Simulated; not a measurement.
# YRh3B, a composed functional: a self-consistent calculation at fixed positions

Program: an electronic-structure code (development build), plane waves with its own PAW datasets. The cell is strained, with displaced atoms. It was generated, and needn't be a real material.

## Input

Lengths are in Å, energies in eV and positions fractional. Keys for the starting density, mixing and convergence are left out.

```yaml
crystal:
  lattice:
    - [4.185775, 0.021493, 0.014618]
    - [0.021493, 4.112672, 0.011915]
    - [0.014618, 0.011915, 4.140428]
  atoms:
    - { symbol: "Y", position: [0.996079, 0.994106, 0.012147] }
    - { symbol: Rh, position: [0.988913, 0.51047, 0.500277] }
    - { symbol: Rh, position: [0.500384, 0.016031, 0.481938] }
    - { symbol: Rh, position: [0.44708, 0.489375, 0.024732] }
    - { symbol: B, position: [0.47671, 0.497891, 0.507419] }
kpoints:
  mp_grid: { grid: [4, 5, 4], shift: [0.0, 0.5, 0.5] }
magnetization:
  spin_polarized: false
scf:
  occupations: { method: gaussian, width: 0.012 }
  lower_state_search: "off"
hamiltonian:
  pseudopotentials: { kind: paw }
  xc: { exchange: slater, correlation: pbe }
basis:
  ecutwfc: 420
```

## Result

- Free energy: -22536.9102 eV per cell, -4507.3820 eV per atom (its zero depends on the PAW datasets)
- Energy extrapolated to zero smearing: -22536.9100 eV per cell
- Valence electrons: 65
- k-points at the start of the run: 40
- Spin: not polarised

Electrons near each atom are the smooth valence density's integral over a sphere (radii in Å: Y 1.40, Rh 1.40, B 1.15). The spheres may overlap, only waves up to 11 Å⁻¹ are summed, and the values aren't ionic charges.

| Atom | Electrons |
|---|---|
| Y 1 | 9.09 |
| Rh 2 | 16.49 |
| Rh 3 | 16.53 |
| Rh 4 | 16.55 |
| B 5 | 3.55 |

Long-wave Fourier components of the smooth valence density, as its integral over the cell times exp(-iG·r), in electrons:

| h k l | d, Å | Re | Im |
|---|---|---|---|
| 1 0 0 | 4.186 | -7.26 | -3.50 |
| 0 0 1 | 4.140 | -8.01 | -3.99 |
| 0 1 0 | 4.112 | -7.92 | -1.11 |
| 1 0 1 | 2.954 | -3.99 | -1.53 |
| 1 1 0 | 2.949 | -4.89 | 5.68 |
| 1 0 -1 | 2.933 | -2.97 | -6.11 |
| 0 1 1 | 2.926 | -4.07 | -0.13 |
| 1 -1 0 | 2.918 | -4.32 | 0.40 |
| 0 1 -1 | 2.909 | -3.64 | -0.09 |
| 1 1 1 | 2.412 | 28.4 | 1.96 |
| 1 1 -1 | 2.392 | 26.8 | 3.02 |
| 1 -1 1 | 2.386 | 27.9 | 3.40 |
| 1 -1 -1 | 2.385 | 27.4 | 4.59 |
| 2 0 0 | 2.093 | 23.2 | 5.62 |

This state isn't known to be the ground state.
